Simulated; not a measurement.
# RhSn2, r2SCAN: a self-consistent calculation at fixed positions

Program: an electronic-structure code (development build), plane waves with its own PAW datasets. The cell is a known structure type with other elements put in, at an estimated volume. It was generated, and needn't be a real material.

## Input

Lengths are in Å, energies in eV and positions fractional. Keys for the starting density, mixing and convergence are left out.

```yaml
crystal:
  lattice:
    - [0.0, 3.164269, 3.164269]
    - [3.164269, 0.0, 3.164269]
    - [3.164269, 3.164269, 0.0]
  atoms:
    - { symbol: Rh, position: [0.0, 0.0, 0.0] }
    - { symbol: Sn, position: [0.25, 0.25, 0.25] }
    - { symbol: Sn, position: [0.75, 0.75, 0.75] }
kpoints:
  mp_grid: { grid: [5, 5, 5], shift: [0.0, 0.0, 0.0] }
magnetization:
  spin_polarized: false
scf:
  occupations: { method: fermi_dirac }
  lower_state_search: "off"
hamiltonian:
  pseudopotentials: { kind: paw }
  xc: r2scan
basis:
  ecutwfc: 500
```

## Result

- Free energy: -18493.8134 eV per cell, -6164.6045 eV per atom (its zero depends on the PAW datasets)
- Energy extrapolated to zero smearing: -18493.8000 eV per cell
- Valence electrons: 45
- k-points at the start of the run: 10
- Spin: not polarised

Electrons near each atom are the smooth valence density's integral over a sphere (radii in Å: Rh 1.40, Sn 1.40). The spheres may overlap, only waves up to 11 Å⁻¹ are summed, and the values aren't ionic charges.

| Atom | Electrons |
|---|---|
| Rh 1 | 16.49 |
| Sn 2 | 12.31 |
| Sn 3 | 12.31 |

Long-wave Fourier components of the smooth valence density, as the integral over the cell of the density times exp(-iG·r), in electrons:

| h k l | d, Å | Re | Im |
|---|---|---|---|
| 0 1 0 | 3.654 | 12.4 | 0.00 |
| 1 0 0 | 3.654 | 12.4 | 0.00 |
| 0 0 1 | 3.654 | 12.4 | 0.00 |
| 1 1 1 | 3.654 | 12.4 | 0.00 |
| 0 1 1 | 3.164 | -5.77 | 0.00 |
| 1 0 1 | 3.164 | -5.77 | 0.00 |
| 1 1 0 | 3.164 | -5.77 | 0.00 |
| 0 1 -1 | 2.237 | 19.8 | 0.00 |
| 1 0 -1 | 2.237 | 19.8 | 0.00 |
| 1 -1 0 | 2.237 | 19.8 | 0.00 |
| 1 2 1 | 2.237 | 19.8 | 0.00 |
| 2 1 1 | 2.237 | 19.8 | 0.00 |
| 1 1 2 | 2.237 | 19.8 | 0.00 |
| 0 2 1 | 1.908 | 6.09 | 0.00 |

This state isn't known to be the ground state.
